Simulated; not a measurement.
# Fe2N4C2, PBE: a self-consistent calculation at fixed positions

Program: an electronic-structure code (development build), plane waves with its own PAW datasets. The cell is strained, with displaced atoms. It was generated, and needn't be a real material.

## Input

Lengths are in Å, energies in eV and positions fractional. Keys for the starting density, mixing and convergence are left out.

```yaml
crystal:
  lattice:
    - [1.664321, 2.863235, -0.02412]
    - [-1.632922, 2.845107, 0.017878]
    - [-0.120778, -0.010364, 9.502332]
  atoms:
    - { symbol: Fe, position: [0.997467, 0.031175, 0.506135] }
    - { symbol: Fe, position: [0.004254, 0.985001, 0.004286] }
    - { symbol: "N", position: [0.65828, 0.686775, 0.381441] }
    - { symbol: "N", position: [0.320207, 0.341687, 0.880015] }
    - { symbol: "N", position: [0.655213, 0.67043, 0.120115] }
    - { symbol: "N", position: [0.328391, 0.331524, 0.621627] }
    - { symbol: C, position: [0.677775, 0.652037, 0.249426] }
    - { symbol: C, position: [0.339807, 0.329029, 0.749247] }
kpoints:
  mp_grid: { grid: [6, 6, 2], shift: [0.0, 0.5, 0.5] }
magnetization:
  spin_polarized: false
scf:
  occupations: { method: fermi_dirac }
  lower_state_search: "off"
hamiltonian:
  pseudopotentials: { kind: paw }
  xc: pbe
basis:
  ecutwfc: 420
```

## Result

- Free energy: -10994.5980 eV per cell, -1374.3247 eV per atom (its zero depends on the PAW datasets)
- Energy extrapolated to zero smearing: -10994.4254 eV per cell
- Valence electrons: 60
- k-points at the start of the run: 36
- Spin: not polarised

Electrons near each atom are the smooth valence density's integral over a sphere (radii in Å: Fe 1.40, N 1.02, C 1.06). The spheres may overlap, only waves up to 11 Å⁻¹ are summed, and the values aren't ionic charges.

| Atom | Electrons |
|---|---|
| Fe 1 | 15.41 |
| Fe 2 | 15.41 |
| N 3 | 5.21 |
| N 4 | 5.25 |
| N 5 | 5.30 |
| N 6 | 5.34 |
| C 7 | 5.12 |
| C 8 | 5.23 |

Long-wave Fourier components of the smooth valence density, as the integral over the cell of the density times exp(-iG·r), in electrons:

| h k l | d, Å | Re | Im |
|---|---|---|---|
| 0 0 1 | 9.500 | 0.00 | 0.24 |
| 0 0 2 | 4.750 | 22.4 | -1.83 |
| 0 0 3 | 3.167 | 0.05 | 0.29 |
| 1 0 0 | 2.868 | 13.7 | -0.42 |
| 1 1 0 | 2.854 | 13.2 | -1.31 |
| 0 1 0 | 2.841 | 13.5 | -0.96 |
| 1 0 -1 | 2.764 | -10.8 | -0.93 |
| 0 1 1 | 2.738 | 10.7 | 3.03 |
| 1 1 -1 | 2.735 | 11.0 | 2.58 |
| 1 1 1 | 2.732 | -10.1 | 2.53 |
| 1 0 1 | 2.728 | 10.8 | -0.19 |
| 0 1 -1 | 2.706 | -10.9 | 3.17 |
| 1 0 -2 | 2.481 | 21.4 | 1.00 |
| 0 1 2 | 2.461 | 20.9 | -1.98 |

This state isn't known to be the ground state. Spin polarisation was switched off, and a magnetic state may lie much lower.
